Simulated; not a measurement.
# TbSi2Co2, a composed functional: a self-consistent calculation at fixed positions

Program: an electronic-structure code (development build), plane waves with its own PAW datasets. The cell is a known structure type with other elements put in, then strained and with its atoms displaced. It was generated, and needn't be a real material.

## Input

Lengths are in Å, energies in eV and positions fractional. Keys for the starting density, mixing and convergence are left out.

```yaml
crystal:
  lattice:
    - [-0.020383, 3.933559, -0.031664]
    - [3.969223, -0.020383, 0.02128]
    - [1.947469, 1.99669, -4.946806]
  atoms:
    - { symbol: Tb, position: [0.027886, 0.993333, 0.99679] }
    - { symbol: Si, position: [0.430588, 0.415118, 0.236364] }
    - { symbol: Si, position: [0.620909, 0.606715, 0.717417] }
    - { symbol: Co, position: [0.717426, 0.236499, 0.489492] }
    - { symbol: Co, position: [0.274541, 0.720136, 0.524318] }
kpoints:
  mp_grid: { grid: [5, 5, 4], shift: [0.0, 0.0, 0.0] }
magnetization:
  spin_polarized: false
scf:
  occupations: { method: fermi_dirac }
  lower_state_search: standard
hamiltonian:
  pseudopotentials: { kind: paw }
  xc: { exchange: r2scan, correlation: pbe }
basis:
  ecutwfc: 500
```

## Result

- Free energy: -21492.3034 eV per cell, -4298.4607 eV per atom (its zero depends on the PAW datasets)
- Valence electrons: 61
- Spin: not polarised

Electrons near each atom are the smooth valence density's integral over a sphere (radii in Å: Tb 1.40, Si 1.40, Co 1.39). The spheres may overlap, only waves up to 11 Å⁻¹ are summed, and the values aren't ionic charges.

| Atom | Electrons |
|---|---|
| Tb 1 | 16.79 |
| Si 2 | 3.84 |
| Si 3 | 4.14 |
| Co 4 | 17.14 |
| Co 5 | 17.17 |

Long-wave Fourier components of the smooth valence density, as its integral over the cell times exp(-iG·r), in electrons:

| h k l | d, Å | Re | Im |
|---|---|---|---|
| 0 0 1 | 4.941 | -15.0 | 1.58 |
| 0 1 0 | 3.697 | 8.96 | 0.57 |
| 1 0 1 | 3.675 | 19.3 | -2.19 |
| 0 1 1 | 3.669 | 9.86 | 0.54 |
| 1 0 0 | 3.634 | 5.22 | -1.98 |
| 1 -1 0 | 2.808 | -11.2 | 0.13 |
| 1 1 1 | 2.780 | -11.2 | -4.15 |
| 0 1 -1 | 2.548 | 14.4 | 0.73 |
| 1 0 2 | 2.546 | 2.06 | -0.66 |
| 0 1 2 | 2.522 | 14.7 | 1.23 |
| 1 0 -1 | 2.506 | 11.9 | -2.01 |
| 0 0 2 | 2.470 | 30.5 | -1.85 |
| 1 -1 1 | 2.462 | 30.3 | -5.15 |
| 1 1 2 | 2.426 | 29.8 | 0.65 |

This state isn't known to be the ground state.
